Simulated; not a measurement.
# SrVO3, PBE0: a self-consistent calculation at fixed positions

Program: an electronic-structure code (development build), plane waves with its own PAW datasets. The cell matches entry 1512117 of the Crystallography Open Database, at 1.030 times its volume per atom.

## Input

Lengths are in Å, energies in eV and positions fractional. Keys for the starting density, mixing and convergence are left out.

```yaml
crystal:
  lattice:
    - [3.879061, 0.0, 0.0]
    - [0.0, 3.879061, 0.0]
    - [0.0, 0.0, 3.879061]
  atoms:
    - { symbol: Sr, position: [0.0, 0.0, 0.0] }
    - { symbol: V, position: [0.5, 0.5, 0.5], spin: 2.0 }
    - { symbol: O, position: [0.5, 0.0, 0.5] }
    - { symbol: O, position: [0.0, 0.5, 0.5] }
    - { symbol: O, position: [0.5, 0.5, 0.0] }
kpoints:
  mp_grid: { grid: [5, 5, 5], shift: [0, 0, 0] }
magnetization:
  spin_polarized: true
scf:
  occupations: { method: methfessel_paxton, width: 0.1868 }
hamiltonian:
  pseudopotentials: { kind: paw }
  xc: pbe0
basis:
  ecutwfc: 420
```

## Result

- Free energy: -8166.2826 eV per cell, -1633.2565 eV per atom (its zero depends on the PAW datasets)
- Energy extrapolated to zero smearing: -8166.2826 eV per cell
- Valence electrons: 41
- k-points at the start of the run: 10
- Spin: collinear
- Total spin moment of the cell: about 1.0 μB

Electrons near each atom are the smooth valence density's integral over a sphere (radii in Å: Sr 1.40, V 1.40, O 0.95). The spheres may overlap, only waves up to 11 Å⁻¹ are summed, and the values aren't ionic charges. The spin moments are the program's own, from other spheres that don't overlap.

| Atom | Electrons | Spin moment, μB |
|---|---|---|
| Sr 1 | 8.04 | 0.00 |
| V 2 | 13.20 | 0.81 |
| O 3 | 5.77 | 0.00 |
| O 4 | 5.77 | 0.00 |
| O 5 | 5.77 | 0.00 |

Long-wave Fourier components of the smooth valence density, as its integral over the cell times exp(-iG·r), in electrons:

| h k l | d, Å | Re | Im |
|---|---|---|---|
| 0 0 1 | 3.879 | -8.59 | 0.00 |
| 0 1 0 | 3.879 | -8.59 | 0.00 |
| 1 0 0 | 3.879 | -8.59 | 0.00 |
| 0 1 1 | 2.743 | 7.49 | 0.00 |
| 0 1 -1 | 2.743 | 7.38 | 0.00 |
| 1 0 1 | 2.743 | 7.38 | 0.00 |
| 1 0 -1 | 2.743 | 7.49 | 0.00 |
| 1 1 0 | 2.743 | 7.49 | 0.00 |
| 1 -1 0 | 2.743 | 7.38 | 0.00 |
| 1 1 1 | 2.240 | 7.17 | 0.00 |
| 1 1 -1 | 2.240 | 7.17 | 0.00 |
| 1 -1 1 | 2.240 | 7.27 | 0.00 |
| 1 -1 -1 | 2.240 | 7.17 | 0.00 |
| 0 0 2 | 1.940 | 16.2 | 0.00 |

This state isn't known to be the ground state. A hybrid can settle in a wrong state on a partly filled d or f shell, so these values are doubtful.
